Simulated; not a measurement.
# Si4Gd2, PBE +U: a self-consistent calculation at fixed positions

Program: an electronic-structure code (development build), plane waves with its own PAW datasets. The cell is a known structure type with other elements put in, at an estimated volume. It was generated, and needn't be a real material.

## Input

Lengths are in Å, energies in eV and positions fractional. Keys for the starting density, mixing and convergence are left out.

```yaml
crystal:
  lattice:
    - [1.92570113, 3.33541554, 0.0]
    - [5.77710537, -3.33541554, 0.0]
    - [0.0, 0.0, 4.13296846]
  atoms:
    - { symbol: Si, position: [0.0, 0.3333, 0.5], spin: 0.0 }
    - { symbol: Si, position: [0.5, 0.8333, 0.5], spin: 0.0 }
    - { symbol: Si, position: [0.49995, 0.16665, 0.5], spin: 0.0 }
    - { symbol: Si, position: [0.99995, 0.66665, 0.5], spin: 0.0 }
    - { symbol: Gd, position: [0.0, 0.0, 0.0], spin: 7.0 }
    - { symbol: Gd, position: [0.5, 0.5, 0.0], spin: -7.0 }
kpoints:
  mp_grid: { grid: [5, 3, 4], shift: [0.0, 0.0, 0.0] }
magnetization:
  spin_polarized: true
scf:
  occupations: { method: cold, width: 0.0128 }
hamiltonian:
  pseudopotentials: { kind: paw }
  xc: pbe
  hubbard:
    projectors: all-electron-ortho-atomic
    sites: [{ species: Gd, l: f, u_eff: 5.19 }]
basis:
  ecutwfc: 420
```

## Result

- Free energy: -21210.0395 eV per cell, -3535.0066 eV per atom (its zero depends on the PAW datasets)
- Energy extrapolated to zero smearing: -21210.0395 eV per cell
- Valence electrons: 52
- k-points at the start of the run: 24
- Spin: collinear
- Total spin moment of the cell: about 0.1 μB

Electrons near each atom are the smooth valence density's integral over a sphere (radii in Å: Si 1.40, Gd 1.40). The spheres may overlap, only waves up to 11 Å⁻¹ are summed, and the values aren't ionic charges. The spin moments are the program's own, from other spheres that don't overlap.

| Atom | Electrons | Spin moment, μB |
|---|---|---|
| Si 1 | 3.94 | 0.01 |
| Si 2 | 3.94 | 0.00 |
| Si 3 | 3.94 | 0.00 |
| Si 4 | 3.94 | 0.01 |
| Gd 5 | 15.84 | 7.08 |
| Gd 6 | 15.84 | -7.05 |

Long-wave Fourier components of the smooth valence density, as its integral over the cell times exp(-iG·r), in electrons:

| h k l | d, Å | Re | Im |
|---|---|---|---|
| 0 0 1 | 4.133 | 17.7 | 0.00 |
| 1 -1 0 | 3.335 | 19.8 | 0.00 |
| 0 2 0 | 3.335 | 19.8 | 0.00 |
| 1 1 0 | 3.335 | 19.8 | 0.00 |
| 1 -1 1 | 2.596 | 19.3 | 0.00 |
| 1 -1 -1 | 2.596 | 19.3 | 0.00 |
| 0 2 1 | 2.596 | 19.3 | 0.00 |
| 0 2 -1 | 2.596 | 19.3 | 0.00 |
| 1 1 1 | 2.596 | 19.3 | 0.00 |
| 1 1 -1 | 2.596 | 19.3 | 0.00 |
| 0 0 2 | 2.067 | 13.9 | 0.00 |
| 1 -3 0 | 1.926 | 12.0 | 0.00 |
| 2 0 0 | 1.926 | 12.0 | 0.00 |
| 1 3 0 | 1.926 | 12.0 | 0.00 |

This state isn't known to be the ground state.
